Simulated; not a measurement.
# Lu, PBE: a self-consistent calculation at fixed positions

Program: an electronic-structure code (development build), plane waves with its own PAW datasets. The system is an isolated atom, molecule or cluster in a periodic box.

## Input

Lengths are in Å, energies in eV and positions fractional. Keys for the starting density, mixing and convergence are left out.

```yaml
crystal:
  lattice:
    - [8.154616, 0.0, 0.0]
    - [0.0, 7.699788, 0.0]
    - [0.0, 0.0, 7.283513]
  atoms:
    - { symbol: Lu, position: [0.197735, 0.665553, 0.321762] }
kpoints:
  mp_grid: { grid: [1, 1, 1], shift: [0.0, 0.0, 0.0] }
magnetization:
  spin_polarized: false
scf:
  occupations: { method: fermi_dirac }
  lower_state_search: "off"
hamiltonian:
  pseudopotentials: { kind: paw }
  xc: pbe
basis:
  ecutwfc: 420
```

## Result

- Free energy: -14728.5062 eV per cell, -14728.5062 eV per atom (its zero depends on the PAW datasets)
- Energy extrapolated to zero smearing: -14728.3692 eV per cell
- Valence electrons: 25
- k-points at the start of the run: 1
- Spin: not polarised

Electrons near each atom are the smooth valence density's integral over a sphere (radii in Å: Lu 1.40). The spheres may overlap, only waves up to 11 Å⁻¹ are summed, and the values aren't ionic charges.

| Atom | Electrons |
|---|---|
| Lu 1 | 22.68 |

Long-wave Fourier components of the smooth valence density, as its integral over the cell times exp(-iG·r), in electrons:

| h k l | d, Å | Re | Im |
|---|---|---|---|
| 1 0 0 | 8.155 | 7.50 | -22.0 |
| 0 1 0 | 7.700 | -11.7 | 19.9 |
| 0 0 1 | 7.284 | -9.96 | -20.6 |
| 1 1 0 | 5.598 | 14.2 | 16.4 |
| 1 -1 0 | 5.598 | -21.3 | 4.36 |
| 1 0 1 | 5.432 | -21.4 | 2.63 |
| 1 0 -1 | 5.432 | 15.3 | 15.1 |
| 0 1 1 | 5.291 | 21.3 | 1.70 |
| 0 1 -1 | 5.291 | -11.9 | -17.8 |
| 1 1 1 | 4.439 | 8.06 | -18.6 |
| 1 1 -1 | 4.439 | -19.6 | 5.24 |
| 1 -1 1 | 4.439 | 12.3 | 16.1 |
| 1 -1 -1 | 4.439 | 5.00 | -19.7 |
| 2 0 0 | 4.077 | -15.7 | -12.1 |

This state isn't known to be the ground state.
